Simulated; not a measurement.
# SrBaO6MnW, PBE with spin-orbit coupling: a self-consistent calculation at fixed positions

Program: an electronic-structure code (development build), plane waves with its own PAW datasets. The cell is a crystal's, with a point defect. It was generated, and needn't be a real material.

## Input

Lengths are in Å, energies in eV and positions fractional. Keys for the starting density, mixing and convergence are left out.

```yaml
crystal:
  lattice:
    - [-0.17448, 4.002031, 3.941595]
    - [3.876276, -0.123081, 3.890196]
    - [3.804344, 3.8787, -0.05115]
  atoms:
    - { symbol: Sr, position: [0.255797, 0.238509, 0.277864] }
    - { symbol: Ba, position: [0.753067, 0.747045, 0.769183] }
    - { symbol: O, position: [0.757685, 0.253234, 0.264665] }
    - { symbol: O, position: [0.263755, 0.730249, 0.265183] }
    - { symbol: O, position: [0.272529, 0.753462, 0.753441] }
    - { symbol: O, position: [0.755915, 0.277702, 0.761352] }
    - { symbol: O, position: [0.217595, 0.258876, 0.769219] }
    - { symbol: O, position: [0.759961, 0.75999, 0.219412] }
    - { symbol: Mn, position: [0.994043, 0.971997, 0.99075] }
    - { symbol: W, position: [0.506986, 0.5078, 0.500483] }
kpoints:
  mp_grid: { grid: [4, 4, 4], shift: [0.5, 0.0, 0.5] }
magnetization:
  noncollinear: true
  spin_orbit: true
scf:
  occupations: { method: fermi_dirac }
hamiltonian:
  pseudopotentials: { kind: paw_fr }
  xc: pbe
basis:
  ecutwfc: 420
```

## Result

- Free energy: -27219.4454 eV per cell, -2721.9445 eV per atom (its zero depends on the PAW datasets)
- Energy extrapolated to zero smearing: -27219.3628 eV per cell
- Valence electrons: 85
- k-points at the start of the run: 32
- Spin: spinor wavefunctions, with every site's spin moment under 0.01 μB

Electrons near each atom are the smooth valence density's integral over a sphere (radii in Å: Sr 1.40, Ba 1.40, O 0.95, Mn 1.40, W 1.40). The spheres may overlap, only waves up to 11 Å⁻¹ are summed, and the values aren't ionic charges.

| Atom | Electrons |
|---|---|
| Sr 1 | 8.04 |
| Ba 2 | 7.51 |
| O 3 | 5.72 |
| O 4 | 5.73 |
| O 5 | 5.79 |
| O 6 | 5.72 |
| O 7 | 5.67 |
| O 8 | 5.81 |
| Mn 9 | 15.71 |
| W 10 | 13.12 |

Long-wave Fourier components of the smooth valence density, as its integral over the cell times exp(-iG·r), in electrons:

| h k l | d, Å | Re | Im |
|---|---|---|---|
| 1 0 0 | 4.702 | 2.86 | 0.40 |
| 0 1 0 | 4.620 | 0.99 | 1.97 |
| 0 0 1 | 4.512 | 3.08 | 0.24 |
| 1 1 1 | 4.433 | 3.30 | 4.63 |
| 1 0 1 | 3.996 | 20.1 | 3.79 |
| 1 1 0 | 3.941 | 19.5 | -0.75 |
| 0 1 1 | 3.921 | 19.4 | 2.89 |
| 1 -1 0 | 2.890 | 15.8 | 0.13 |
| 1 0 -1 | 2.816 | 15.6 | 0.62 |
| 0 1 -1 | 2.807 | 15.3 | 2.92 |
| 2 1 1 | 2.804 | 14.6 | -0.35 |
| 1 2 1 | 2.744 | 13.4 | 2.91 |
| 1 1 2 | 2.716 | 14.0 | 5.30 |
| 2 0 1 | 2.450 | 4.80 | 3.13 |

A later search on this cell and these settings reached a state 46 meV per atom lower, so the state above isn't the ground state.
